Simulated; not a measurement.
# TiRh3, HSE06: a self-consistent calculation at fixed positions

Program: an electronic-structure code (development build), plane waves with its own PAW datasets. The cell is strained, with displaced atoms. It was generated, and needn't be a real material.

## Input

Lengths are in Å, energies in eV and positions fractional. Keys for the starting density, mixing and convergence are left out.

```yaml
crystal:
  lattice:
    - [3.909859, 0.001297, 0.012307]
    - [0.001297, 3.935026, 0.002335]
    - [0.012307, 0.002335, 3.916744]
  atoms:
    - { symbol: Ti, position: [0.016252, 0.984965, 0.990714], spin: -1.0 }
    - { symbol: Rh, position: [0.997474, 0.490868, 0.502473], spin: 1.0 }
    - { symbol: Rh, position: [0.485595, 0.020934, 0.512672], spin: -1.0 }
    - { symbol: Rh, position: [0.505503, 0.503624, 0.004236], spin: 1.0 }
kpoints:
  mp_grid: { grid: [5, 5, 5], shift: [0, 0, 0] }
magnetization:
  spin_polarized: true
scf:
  occupations: { method: cold, width: 0.1474 }
hamiltonian:
  pseudopotentials: { kind: paw }
  xc: hse06
basis:
  ecutwfc: 420
```

## Result

- Free energy: -21715.7422 eV per cell, -5428.9356 eV per atom (its zero depends on the PAW datasets)
- Energy extrapolated to zero smearing: -21715.7449 eV per cell
- Valence electrons: 63
- k-points at the start of the run: 63
- Spin: collinear, with every site's spin moment under 0.01 μB

Electrons near each atom are the smooth valence density's integral over a sphere (radii in Å: Ti 1.40, Rh 1.40). The spheres may overlap, only waves up to 11 Å⁻¹ are summed, and the values aren't ionic charges.

| Atom | Electrons |
|---|---|
| Ti 1 | 10.83 |
| Rh 2 | 16.34 |
| Rh 3 | 16.35 |
| Rh 4 | 16.33 |

Long-wave Fourier components of the smooth valence density, as its integral over the cell times exp(-iG·r), in electrons:

| h k l | d, Å | Re | Im |
|---|---|---|---|
| 0 1 0 | 3.935 | -4.35 | -1.30 |
| 0 0 1 | 3.917 | -4.19 | 1.40 |
| 1 0 0 | 3.910 | -4.20 | -1.41 |
| 0 1 1 | 2.778 | -3.13 | 4.05 |
| 1 0 1 | 2.776 | -3.26 | 0.42 |
| 1 1 0 | 2.774 | -3.25 | -0.96 |
| 0 1 -1 | 2.774 | -3.29 | 1.44 |
| 1 -1 0 | 2.773 | -3.15 | -3.23 |
| 1 0 -1 | 2.758 | -3.48 | 0.37 |
| 1 1 1 | 2.270 | 29.1 | -0.88 |
| 1 -1 1 | 2.267 | 29.0 | -0.39 |
| 1 -1 -1 | 2.259 | 28.5 | 0.88 |
| 1 1 -1 | 2.258 | 29.0 | 0.40 |
| 0 2 0 | 1.968 | 23.7 | -0.38 |

This state isn't known to be the ground state.
